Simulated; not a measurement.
# S7RbP2In, r2SCAN: a self-consistent calculation at fixed positions

Program: an electronic-structure code (development build), plane waves with its own PAW datasets. The cell is a known structure type with other elements put in, then strained and with its atoms displaced. It was generated, and needn't be a real material.

## Input

Lengths are in Å, energies in eV and positions fractional. Keys for the starting density, mixing and convergence are left out.

```yaml
crystal:
  lattice:
    - [4.225799, 4.863702, -0.213201]
    - [4.264585, -4.897749, 0.023432]
    - [1.083887, 0.144297, -6.147385]
  atoms:
    - { symbol: S, position: [0.701189, 0.607998, 0.291282] }
    - { symbol: S, position: [0.371575, 0.273503, 0.71451] }
    - { symbol: S, position: [0.869159, 0.550492, 0.843969] }
    - { symbol: S, position: [0.513109, 0.102866, 0.15436] }
    - { symbol: Rb, position: [0.919948, 0.088496, 0.521776] }
    - { symbol: P, position: [0.996611, 0.68219, 0.09215] }
    - { symbol: P, position: [0.382767, 0.050324, 0.939179] }
    - { symbol: In, position: [0.479997, 0.498607, 0.986967] }
    - { symbol: S, position: [0.994452, 0.968053, 0.980959] }
    - { symbol: S, position: [0.13344, 0.527787, 0.247722] }
    - { symbol: S, position: [0.52128, 0.830116, 0.758101] }
kpoints:
  mp_grid: { grid: [3, 3, 3], shift: [0.0, 0.5, 0.5] }
magnetization:
  spin_polarized: false
scf:
  occupations: { method: fermi_dirac, width: 0.0154 }
  lower_state_search: "off"
hamiltonian:
  pseudopotentials: { kind: paw }
  xc: r2scan
basis:
  ecutwfc: 500
```

## Result

- Free energy: -16750.4195 eV per cell, -1522.7654 eV per atom (its zero depends on the PAW datasets)
- Energy extrapolated to zero smearing: -16750.4195 eV per cell
- Valence electrons: 74
- k-points at the start of the run: 14
- Spin: not polarised

Electrons near each atom are the smooth valence density's integral over a sphere (radii in Å: S 1.32, Rb 1.40, P 1.39, In 1.40). The spheres may overlap, only waves up to 11 Å⁻¹ are summed, and the values aren't ionic charges.

| Atom | Electrons |
|---|---|
| S 1 | 5.50 |
| S 2 | 5.64 |
| S 3 | 5.54 |
| S 4 | 5.82 |
| Rb 5 | 7.49 |
| P 6 | 6.37 |
| P 7 | 6.05 |
| In 8 | 11.57 |
| S 9 | 5.59 |
| S 10 | 5.85 |
| S 11 | 5.49 |

Long-wave Fourier components of the smooth valence density, as its integral over the cell times exp(-iG·r), in electrons:

| h k l | d, Å | Re | Im |
|---|---|---|---|
| 0 1 0 | 6.386 | -6.08 | 1.53 |
| 1 0 0 | 6.281 | -6.87 | 2.16 |
| 0 0 1 | 6.116 | 18.9 | 1.99 |
| 1 -1 0 | 4.876 | 11.2 | -4.36 |
| 1 0 1 | 4.836 | -9.16 | -9.44 |
| 0 1 1 | 4.704 | -5.88 | 10.1 |
| 0 1 -1 | 4.177 | -10.9 | 0.20 |
| 1 1 0 | 4.164 | 0.26 | 3.33 |
| 1 0 -1 | 4.035 | -11.2 | 0.34 |
| 1 -1 1 | 3.907 | 2.75 | -5.77 |
| 1 1 1 | 3.806 | 5.90 | 3.76 |
| 1 -1 -1 | 3.725 | 4.72 | -13.7 |
| 0 2 0 | 3.193 | 14.9 | -10.3 |
| 1 1 -1 | 3.165 | -1.84 | 2.97 |

This state isn't known to be the ground state.
